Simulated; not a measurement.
# Ho4, a composed functional +U: a self-consistent calculation at fixed positions

Program: an electronic-structure code (development build), plane waves with its own PAW datasets. The cell is strained, with displaced atoms. It was generated, and needn't be a real material.

## Input

Lengths are in Å, energies in eV and positions fractional. Keys for the starting density, mixing and convergence are left out.

```yaml
crystal:
  lattice:
    - [5.312449, 3.244246, 0.149287]
    - [-1.69317, 3.109758, -0.046276]
    - [1.963141, 3.181742, 5.482904]
  atoms:
    - { symbol: Ho, position: [0.069199, 0.341133, 0.231145] }
    - { symbol: Ho, position: [0.55791, 0.864894, 0.233625] }
    - { symbol: Ho, position: [0.450015, 0.108704, 0.755069] }
    - { symbol: Ho, position: [0.958886, 0.655694, 0.764026] }
kpoints:
  mp_grid: { grid: [4, 5, 4], shift: [0.5, 0.5, 0.0] }
magnetization:
  spin_polarized: false
scf:
  occupations: { method: fermi_dirac, width: 0.054 }
hamiltonian:
  pseudopotentials: { kind: paw }
  xc: { exchange: r2scan, correlation: pbe }
  hubbard:
    projectors: all-electron-ortho-atomic
    sites: [{ species: Ho, l: f, u_eff: 4.95 }]
basis:
  ecutwfc: 500
```

## Result

- Free energy: -45298.1282 eV per cell, -11324.5320 eV per atom (its zero depends on the PAW datasets)
- Energy extrapolated to zero smearing: -45298.0682 eV per cell
- Valence electrons: 84
- k-points at the start of the run: 40
- Spin: not polarised

Electrons near each atom are the smooth valence density's integral over a sphere (radii in Å: Ho 1.40). The spheres may overlap, only waves up to 11 Å⁻¹ are summed, and the values aren't ionic charges.

| Atom | Electrons |
|---|---|
| Ho 1 | 18.84 |
| Ho 2 | 18.85 |
| Ho 3 | 18.84 |
| Ho 4 | 18.85 |

Eigenvalues of the Hubbard occupation matrices (for one spin):

- Ho 1 4f: 0.01 0.10 1.00 1.00 1.00 1.00 1.00
- Ho 2 4f: 0.01 0.11 1.00 1.00 1.00 1.00 1.00
- Ho 3 4f: 0.01 0.10 1.00 1.00 1.00 1.00 1.00
- Ho 4 4f: 0.01 0.11 1.00 1.00 1.00 1.00 1.00

Long-wave Fourier components of the smooth valence density, as its integral over the cell times exp(-iG·r), in electrons:

| h k l | d, Å | Re | Im |
|---|---|---|---|
| 1 0 1 | 5.510 | 1.03 | 0.74 |
| 0 0 1 | 5.425 | 6.14 | 0.14 |
| 1 0 0 | 5.278 | -0.21 | -2.13 |
| 0 1 0 | 3.390 | 4.82 | 1.57 |
| 0 1 1 | 3.334 | -4.34 | 1.86 |
| 1 0 2 | 3.196 | -0.28 | 2.85 |
| 1 1 1 | 3.142 | -31.6 | -0.04 |
| 2 0 1 | 3.106 | -30.7 | 2.66 |
| 1 0 -1 | 3.060 | 1.01 | -0.55 |
| 1 -1 0 | 3.008 | -18.2 | 1.91 |
| 2 0 2 | 2.755 | -43.5 | 2.78 |
| 1 1 2 | 2.719 | 37.3 | 1.92 |
| 1 1 0 | 2.719 | -42.6 | 0.24 |
| 0 0 2 | 2.712 | -48.9 | -2.48 |

This state isn't known to be the ground state.
